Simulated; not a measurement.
# Te10Hf2, r2SCAN: a self-consistent calculation at fixed positions

Program: an electronic-structure code (development build), plane waves with its own PAW datasets. The cell is disordered. It was generated, and needn't be a real material.

## Input

Lengths are in Å, energies in eV and positions fractional. Keys for the starting density, mixing and convergence are left out.

```yaml
crystal:
  lattice:
    - [7.465172, 0.520831, 1.147206]
    - [0.239566, 7.091612, 0.72728]
    - [0.266775, 1.820763, 8.082854]
  atoms:
    - { symbol: Te, position: [0.369365, 0.238478, 0.12218] }
    - { symbol: Te, position: [0.158881, 0.578852, 0.664875] }
    - { symbol: Te, position: [0.741736, 0.191408, 0.872557] }
    - { symbol: Te, position: [0.749506, 0.507463, 0.50377] }
    - { symbol: Te, position: [0.056685, 0.854019, 0.935788] }
    - { symbol: Te, position: [0.620529, 0.105304, 0.417966] }
    - { symbol: Hf, position: [0.059065, 0.077284, 0.501154] }
    - { symbol: Hf, position: [0.555889, 0.765928, 0.150924] }
    - { symbol: Te, position: [0.368681, 0.156985, 0.762252] }
    - { symbol: Te, position: [0.501405, 0.714754, 0.76402] }
    - { symbol: Te, position: [0.14604, 0.560711, 0.288061] }
    - { symbol: Te, position: [0.883257, 0.394815, 0.110868] }
kpoints:
  mp_grid: { grid: [3, 3, 3], shift: [0.0, 0.5, 0.0] }
magnetization:
  spin_polarized: false
scf:
  occupations: { method: fermi_dirac }
  lower_state_search: "off"
hamiltonian:
  pseudopotentials: { kind: paw }
  xc: r2scan
basis:
  ecutwfc: 500
```

## Result

- Free energy: -101408.3027 eV per cell, -8450.6919 eV per atom (its zero depends on the PAW datasets)
- Energy extrapolated to zero smearing: -101408.1289 eV per cell
- Valence electrons: 212
- k-points at the start of the run: 14
- Spin: not polarised

Electrons near each atom are the smooth valence density's integral over a sphere (radii in Å: Te 1.40, Hf 1.40). The spheres may overlap, only waves up to 11 Å⁻¹ are summed, and the values aren't ionic charges.

| Atom | Electrons |
|---|---|
| Te 1 | 13.96 |
| Te 2 | 13.92 |
| Te 3 | 13.94 |
| Te 4 | 13.96 |
| Te 5 | 13.94 |
| Te 6 | 13.91 |
| Hf 7 | 23.42 |
| Hf 8 | 23.42 |
| Te 9 | 13.92 |
| Te 10 | 13.93 |
| Te 11 | 13.97 |
| Te 12 | 13.93 |

Long-wave Fourier components of the smooth valence density, as the integral over the cell of the density times exp(-iG·r), in electrons:

| h k l | d, Å | Re | Im |
|---|---|---|---|
| 0 0 1 | 7.747 | -0.54 | -2.07 |
| 1 0 0 | 7.413 | -4.67 | -1.61 |
| 0 1 0 | 6.749 | 2.76 | -6.34 |
| 0 1 1 | 6.087 | 0.19 | 23.5 |
| 1 0 1 | 5.868 | -9.38 | 6.03 |
| 1 1 1 | 5.198 | -14.5 | 25.1 |
| 1 1 0 | 5.144 | -1.90 | -14.0 |
| 1 0 -1 | 4.958 | -29.9 | 0.98 |
| 1 -1 0 | 4.850 | -13.6 | 6.11 |
| 0 1 -1 | 4.461 | -3.78 | -0.29 |
| 1 -1 -1 | 4.329 | -20.6 | -2.54 |
| 1 -1 1 | 3.923 | 5.42 | 4.49 |
| 0 1 2 | 3.912 | 36.4 | 5.89 |
| 0 0 2 | 3.873 | 2.74 | -13.8 |

This state isn't known to be the ground state.
